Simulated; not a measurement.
# CaMgC2O6, PBE: a self-consistent calculation at fixed positions

Program: an electronic-structure code (development build), plane waves with its own PAW datasets. The cell matches entry 9001004 of the Crystallography Open Database, at 0.971 times its volume per atom.

## Input

Lengths are in Å, energies in eV and positions fractional. Keys for the starting density, mixing and convergence are left out.

```yaml
crystal:
  lattice:
    - [4.760089, 0.0, 0.0]
    - [-2.380045, 4.122361, 0.0]
    - [-2.380045, 1.374117, 5.282056]
  atoms:
    - { symbol: Ca, position: [0.0, 0.0, 0.0] }
    - { symbol: Mg, position: [0.5, 0.5, 0.5] }
    - { symbol: C, position: [0.24289, 0.75711, 0.72867] }
    - { symbol: C, position: [0.75711, 0.24289, 0.27133] }
    - { symbol: O, position: [0.49193, 0.72067, 0.73179] }
    - { symbol: O, position: [0.27933, 0.03947, 0.73179] }
    - { symbol: O, position: [0.96053, 0.50807, 0.73179] }
    - { symbol: O, position: [0.50807, 0.27933, 0.26821] }
    - { symbol: O, position: [0.72067, 0.96053, 0.26821] }
    - { symbol: O, position: [0.03947, 0.49193, 0.26821] }
kpoints:
  mp_grid: { grid: [5, 5, 4], shift: [0.5, 0.5, 0.0] }
magnetization:
  spin_polarized: false
scf:
  occupations: { method: fermi_dirac }
  lower_state_search: "off"
hamiltonian:
  pseudopotentials: { kind: paw }
  xc: pbe
basis:
  ecutwfc: 420
```

## Result

- Free energy: -7653.7521 eV per cell, -765.3752 eV per atom (its zero depends on the PAW datasets)
- Energy extrapolated to zero smearing: -7653.7521 eV per cell
- Valence electrons: 64
- k-points at the start of the run: 51
- Spin: not polarised

Electrons near each atom are the smooth valence density's integral over a sphere (radii in Å: Ca 1.40, Mg 1.40, C 1.06, O 0.95). The spheres may overlap, only waves up to 11 Å⁻¹ are summed, and the values aren't ionic charges.

| Atom | Electrons |
|---|---|
| Ca 1 | 8.56 |
| Mg 2 | 9.67 |
| C 3 | 6.14 |
| C 4 | 6.14 |
| O 5 | 6.03 |
| O 6 | 6.03 |
| O 7 | 6.03 |
| O 8 | 6.03 |
| O 9 | 6.03 |
| O 10 | 6.03 |

Long-wave Fourier components of the smooth valence density, as its integral over the cell times exp(-iG·r), in electrons:

| h k l | d, Å | Re | Im |
|---|---|---|---|
| 0 0 1 | 5.282 | -5.34 | 0.00 |
| 1 0 0 | 3.990 | -2.99 | 0.00 |
| 1 -1 -1 | 3.990 | -2.99 | 0.00 |
| 0 1 0 | 3.990 | -2.99 | 0.00 |
| 1 0 -1 | 3.657 | 1.85 | 0.00 |
| 1 -1 0 | 3.657 | 1.85 | 0.00 |
| 0 1 1 | 3.657 | 1.85 | 0.00 |
| 1 0 1 | 2.856 | 23.1 | 0.00 |
| 0 1 -1 | 2.856 | 23.1 | 0.00 |
| 1 -1 -2 | 2.856 | 23.1 | 0.00 |
| 0 0 2 | 2.641 | -15.8 | 0.00 |
| 0 1 2 | 2.513 | 1.98 | 0.00 |
| 1 0 -2 | 2.513 | 1.98 | 0.00 |
| 1 -1 1 | 2.513 | 1.98 | 0.00 |

This state isn't known to be the ground state.
